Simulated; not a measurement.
# F6CoN, r2SCAN: a self-consistent calculation at fixed positions

Program: an electronic-structure code (development build), plane waves with its own PAW datasets. The cell is a known structure type with other elements put in, at an estimated volume. It was generated, and needn't be a real material.

## Input

Lengths are in Å, energies in eV and positions fractional. Keys for the starting density, mixing and convergence are left out.

```yaml
crystal:
  lattice:
    - [4.848898, 0.0, 0.0]
    - [-2.424449, 4.19927, 0.0]
    - [0.0, -2.79951, 4.321604]
  atoms:
    - { symbol: F, position: [0.421, 0.23, 0.249] }
    - { symbol: F, position: [0.019, 0.44, 0.249] }
    - { symbol: F, position: [0.809, 0.828, 0.249] }
    - { symbol: F, position: [0.579, 0.77, 0.751] }
    - { symbol: F, position: [0.981, 0.56, 0.751] }
    - { symbol: F, position: [0.191, 0.172, 0.751] }
    - { symbol: Co, position: [0.5, 0.0, 0.5] }
    - { symbol: "N", position: [0.0, 0.0, 0.0] }
kpoints:
  mp_grid: { grid: [5, 5, 4], shift: [0.0, 0.5, 0.5] }
magnetization:
  spin_polarized: false
scf:
  occupations: { method: fermi_dirac, width: 0.0181 }
  lower_state_search: "off"
hamiltonian:
  pseudopotentials: { kind: paw }
  xc: r2scan
basis:
  ecutwfc: 500
```

## Result

- Free energy: -10359.4483 eV per cell, -1294.9310 eV per atom (its zero depends on the PAW datasets)
- Energy extrapolated to zero smearing: -10359.4483 eV per cell
- Valence electrons: 64
- k-points at the start of the run: 50
- Spin: not polarised

Electrons near each atom are the smooth valence density's integral over a sphere (radii in Å: F 0.96, Co 1.39, N 1.02). The spheres may overlap, only waves up to 11 Å⁻¹ are summed, and the values aren't ionic charges.

| Atom | Electrons |
|---|---|
| F 1 | 6.55 |
| F 2 | 6.55 |
| F 3 | 6.55 |
| F 4 | 6.55 |
| F 5 | 6.55 |
| F 6 | 6.55 |
| Co 7 | 15.61 |
| N 8 | 4.03 |

Long-wave Fourier components of the smooth valence density, as its integral over the cell times exp(-iG·r), in electrons:

| h k l | d, Å | Re | Im |
|---|---|---|---|
| 0 0 1 | 4.322 | -10.1 | 0.00 |
| 0 1 -1 | 3.995 | -4.41 | 0.00 |
| 1 0 0 | 3.995 | -4.41 | 0.00 |
| 1 -1 0 | 3.995 | -4.41 | 0.00 |
| 1 0 -1 | 3.524 | 12.4 | 0.00 |
| 1 -1 1 | 3.524 | 12.4 | 0.00 |
| 0 1 0 | 3.524 | 12.4 | 0.00 |
| 0 1 -2 | 2.566 | 17.0 | 0.00 |
| 1 0 1 | 2.566 | 17.0 | 0.00 |
| 1 -1 -1 | 2.566 | 17.0 | 0.00 |
| 1 1 -1 | 2.424 | 0.78 | 0.00 |
| 1 -2 1 | 2.424 | 0.78 | 0.00 |
| 2 -1 0 | 2.424 | 0.78 | 0.00 |
| 0 1 1 | 2.206 | -12.5 | 0.00 |

This state isn't known to be the ground state.
